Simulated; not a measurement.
# CoSe4SnCu2, PBE: a self-consistent calculation at fixed positions

Program: an electronic-structure code (development build), plane waves with its own PAW datasets. The cell is disordered. It was generated, and needn't be a real material.

## Input

Lengths are in Å, energies in eV and positions fractional. Keys for the starting density, mixing and convergence are left out.

```yaml
crystal:
  lattice:
    - [6.610251, -0.40525, 0.190739]
    - [-0.082154, 5.511604, -0.283458]
    - [0.708903, -0.85547, 5.651167]
  atoms:
    - { symbol: Co, position: [0.066723, 0.085072, 0.720466] }
    - { symbol: Se, position: [0.047962, 0.550999, 0.54873] }
    - { symbol: Se, position: [0.900626, 0.853605, 0.261377] }
    - { symbol: Se, position: [0.626367, 0.968462, 0.772402] }
    - { symbol: Se, position: [0.424448, 0.720103, 0.287397] }
    - { symbol: Sn, position: [0.278796, 0.174515, 0.165488] }
    - { symbol: Cu, position: [0.698835, 0.331303, 0.318651] }
    - { symbol: Cu, position: [0.399537, 0.488897, 0.777869] }
kpoints:
  mp_grid: { grid: [3, 4, 3], shift: [0.5, 0.0, 0.0] }
magnetization:
  spin_polarized: false
scf:
  occupations: { method: fermi_dirac }
  lower_state_search: "off"
hamiltonian:
  pseudopotentials: { kind: paw }
  xc: pbe
basis:
  ecutwfc: 420
```

## Result

- Free energy: -46271.5933 eV per cell, -5783.9492 eV per atom (its zero depends on the PAW datasets)
- Energy extrapolated to zero smearing: -46271.4135 eV per cell
- Valence electrons: 133
- k-points at the start of the run: 19
- Spin: not polarised

Electrons near each atom are the smooth valence density's integral over a sphere (radii in Å: Co 1.39, Se 1.40, Sn 1.40, Cu 1.40). The spheres may overlap, only waves up to 11 Å⁻¹ are summed, and the values aren't ionic charges.

| Atom | Electrons |
|---|---|
| Co 1 | 15.87 |
| Se 2 | 14.69 |
| Se 3 | 14.69 |
| Se 4 | 14.66 |
| Se 5 | 14.69 |
| Sn 6 | 12.03 |
| Cu 7 | 17.94 |
| Cu 8 | 17.98 |

Long-wave Fourier components of the smooth valence density, as its integral over the cell times exp(-iG·r), in electrons:

| h k l | d, Å | Re | Im |
|---|---|---|---|
| 1 0 0 | 6.533 | -5.21 | -4.01 |
| 0 0 1 | 5.580 | -16.9 | -3.01 |
| 0 1 0 | 5.401 | -1.02 | -2.28 |
| 1 0 1 | 4.592 | -0.39 | -4.96 |
| 0 1 -1 | 4.315 | 7.75 | -7.39 |
| 1 -1 0 | 4.262 | 14.0 | 11.3 |
| 1 1 0 | 4.070 | 14.2 | 10.2 |
| 1 0 -1 | 3.963 | -28.6 | -7.81 |
| 1 -1 1 | 3.882 | -8.99 | 13.4 |
| 0 1 1 | 3.556 | 18.7 | -1.44 |
| 1 1 -1 | 3.373 | 5.69 | 6.39 |
| 2 0 0 | 3.266 | 12.6 | 0.87 |
| 1 1 1 | 3.210 | -13.4 | -7.30 |
| 1 -1 -1 | 3.043 | 42.0 | -8.91 |

This state isn't known to be the ground state.
